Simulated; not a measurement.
# Sn8SbBr3, revPBE: a self-consistent calculation at fixed positions

Program: an electronic-structure code (development build), plane waves with its own PAW datasets. The cell is a known structure type with other elements put in, at an estimated volume. It was generated, and needn't be a real material.

## Input

Lengths are in Å, energies in eV and positions fractional. Keys for the starting density, mixing and convergence are left out.

```yaml
crystal:
  lattice:
    - [6.727109, 0.0, 0.0]
    - [0.988264, 6.67638, 0.0]
    - [0.922678, 0.075992, 7.334243]
  atoms:
    - { symbol: Sn, position: [0.50023, 0.24321, 0.91687] }
    - { symbol: Sn, position: [0.49977, 0.75679, 0.08313] }
    - { symbol: Sn, position: [0.83411, 0.22296, 0.49312] }
    - { symbol: Sn, position: [0.16589, 0.77704, 0.50688] }
    - { symbol: Sn, position: [0.71984, 0.70372, 0.43366] }
    - { symbol: Sn, position: [0.28016, 0.29628, 0.56634] }
    - { symbol: Sb, position: [0.0, 0.5, 0.5] }
    - { symbol: Br, position: [0.0, 0.0, 0.0] }
    - { symbol: Br, position: [0.65577, 0.2333, 0.16952] }
    - { symbol: Br, position: [0.34423, 0.7667, 0.83048] }
    - { symbol: Sn, position: [0.10925, 0.46646, 0.20112] }
    - { symbol: Sn, position: [0.89075, 0.53354, 0.79888] }
kpoints:
  mp_grid: { grid: [3, 3, 3], shift: [0.5, 0.5, 0.5] }
magnetization:
  spin_polarized: false
scf:
  occupations: { method: fermi_dirac }
  lower_state_search: "off"
hamiltonian:
  pseudopotentials: { kind: paw }
  xc: revpbe
basis:
  ecutwfc: 420
```

## Result

- Free energy: -63074.3743 eV per cell, -5256.1979 eV per atom (its zero depends on the PAW datasets)
- Energy extrapolated to zero smearing: -63074.2688 eV per cell
- Valence electrons: 148
- k-points at the start of the run: 14
- Spin: not polarised

Electrons near each atom are the smooth valence density's integral over a sphere (radii in Å: Sn 1.40, Sb 1.40, Br 1.40). The spheres may overlap, only waves up to 11 Å⁻¹ are summed, and the values aren't ionic charges.

| Atom | Electrons |
|---|---|
| Sn 1 | 12.32 |
| Sn 2 | 12.32 |
| Sn 3 | 12.45 |
| Sn 4 | 12.45 |
| Sn 5 | 12.51 |
| Sn 6 | 12.51 |
| Sb 7 | 14.98 |
| Br 8 | 6.09 |
| Br 9 | 6.36 |
| Br 10 | 6.36 |
| Sn 11 | 12.52 |
| Sn 12 | 12.52 |

Long-wave Fourier components of the smooth valence density, as its integral over the cell times exp(-iG·r), in electrons:

| h k l | d, Å | Re | Im |
|---|---|---|---|
| 0 0 1 | 7.334 | -20.1 | 0.00 |
| 0 1 0 | 6.676 | -31.8 | 0.00 |
| 1 0 0 | 6.605 | 14.8 | 0.00 |
| 1 0 1 | 5.236 | -27.8 | 0.00 |
| 1 1 0 | 5.075 | -18.8 | 0.00 |
| 0 1 1 | 4.963 | 19.6 | 0.00 |
| 0 1 -1 | 4.912 | 8.32 | 0.00 |
| 1 0 -1 | 4.635 | -33.2 | 0.00 |
| 1 -1 0 | 4.390 | -23.9 | 0.00 |
| 1 1 1 | 4.387 | 10.1 | 0.00 |
| 1 1 -1 | 3.988 | 10.2 | 0.00 |
| 1 -1 1 | 3.896 | 24.9 | 0.00 |
| 0 0 2 | 3.667 | 35.7 | 0.00 |
| 1 -1 -1 | 3.649 | -16.1 | 0.00 |

This state isn't known to be the ground state.
